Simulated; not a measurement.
# Li2Ti4O8, r2SCAN: a self-consistent calculation at fixed positions

Program: an electronic-structure code (development build), plane waves with its own PAW datasets. The cell is a slab in vacuum. It was generated, and needn't be a real material.

## Input

Lengths are in Å, energies in eV and positions fractional. Keys for the starting density, mixing and convergence are left out.

```yaml
crystal:
  lattice:
    - [5.925302, 0.0, 0.0]
    - [2.955371, 5.163749, 0.0]
    - [0.0, 0.0, 21.23086178]
  atoms:
    - { symbol: Li, position: [0.34251, 0.272352, 0.59963943] }
    - { symbol: Li, position: [0.339785, 0.306334, 0.4284433] }
    - { symbol: Ti, position: [0.824744, 0.790598, 0.51225729] }
    - { symbol: Ti, position: [0.296608, 0.790835, 0.5068164] }
    - { symbol: Ti, position: [0.643993, 0.663039, 0.40036057] }
    - { symbol: Ti, position: [0.825159, 0.322659, 0.50446439] }
    - { symbol: O, position: [0.539482, 0.490172, 0.44778604] }
    - { symbol: O, position: [0.68169, 0.107279, 0.56026445] }
    - { symbol: O, position: [0.679928, 0.639198, 0.56015744] }
    - { symbol: O, position: [0.148021, 0.631233, 0.57203674] }
    - { symbol: O, position: [0.944378, 0.50933, 0.45047286] }
    - { symbol: O, position: [0.150686, 0.066826, 0.56459546] }
    - { symbol: O, position: [0.513673, 0.933659, 0.45948036] }
    - { symbol: O, position: [0.008756, 0.955228, 0.46021799] }
kpoints:
  mp_grid: { grid: [4, 4, 1], shift: [0.5, 0.0, 0.0] }
magnetization:
  spin_polarized: false
scf:
  occupations: { method: fermi_dirac, width: 0.0767 }
  lower_state_search: "off"
hamiltonian:
  pseudopotentials: { kind: paw }
  xc: r2scan
efield:
  axis: 3
  dipole_correction: true
  amplitude: -0.202
basis:
  ecutwfc: 500
```

## Result

- Free energy: -14989.3767 eV per cell, -1070.6698 eV per atom (its zero depends on the PAW datasets)
- Energy extrapolated to zero smearing: -14989.2820 eV per cell
- Valence electrons: 102
- k-points at the start of the run: 8
- Spin: not polarised

Electrons near each atom are the smooth valence density's integral over a sphere (radii in Å: Li 1.40, Ti 1.40, O 0.95). The spheres may overlap, only waves up to 11 Å⁻¹ are summed, and the values aren't ionic charges.

| Atom | Electrons |
|---|---|
| Li 1 | 3.06 |
| Li 2 | 2.90 |
| Ti 3 | 12.08 |
| Ti 4 | 11.90 |
| Ti 5 | 11.98 |
| Ti 6 | 11.48 |
| O 7 | 5.91 |
| O 8 | 5.64 |
| O 9 | 5.71 |
| O 10 | 5.59 |
| O 11 | 5.85 |
| O 12 | 5.62 |
| O 13 | 5.81 |
| O 14 | 5.79 |

Long-wave Fourier components of the smooth valence density, as its integral over the cell times exp(-iG·r), in electrons:

| h k l | d, Å | Re | Im |
|---|---|---|---|
| 0 0 1 | 21.231 | -95.0 | -1.92 |
| 0 0 2 | 10.615 | 76.1 | 2.29 |
| 0 0 3 | 7.077 | -51.2 | -0.89 |
| 0 0 4 | 5.308 | 26.5 | -1.23 |
| 0 1 0 | 5.164 | -3.92 | 20.3 |
| 1 0 0 | 5.143 | -0.69 | 16.2 |
| 1 1 0 | 5.136 | 1.81 | -14.8 |
| 0 1 1 | 5.018 | 6.74 | -13.9 |
| 0 1 -1 | 5.018 | -1.36 | -23.4 |
| 1 0 1 | 4.998 | 4.66 | -10.2 |
| 1 0 -1 | 4.998 | -5.75 | -19.8 |
| 1 1 1 | 4.992 | -9.44 | 15.3 |
| 1 1 -1 | 4.992 | 4.08 | 11.4 |
| 0 1 2 | 4.644 | -5.55 | 6.62 |

This state isn't known to be the ground state.
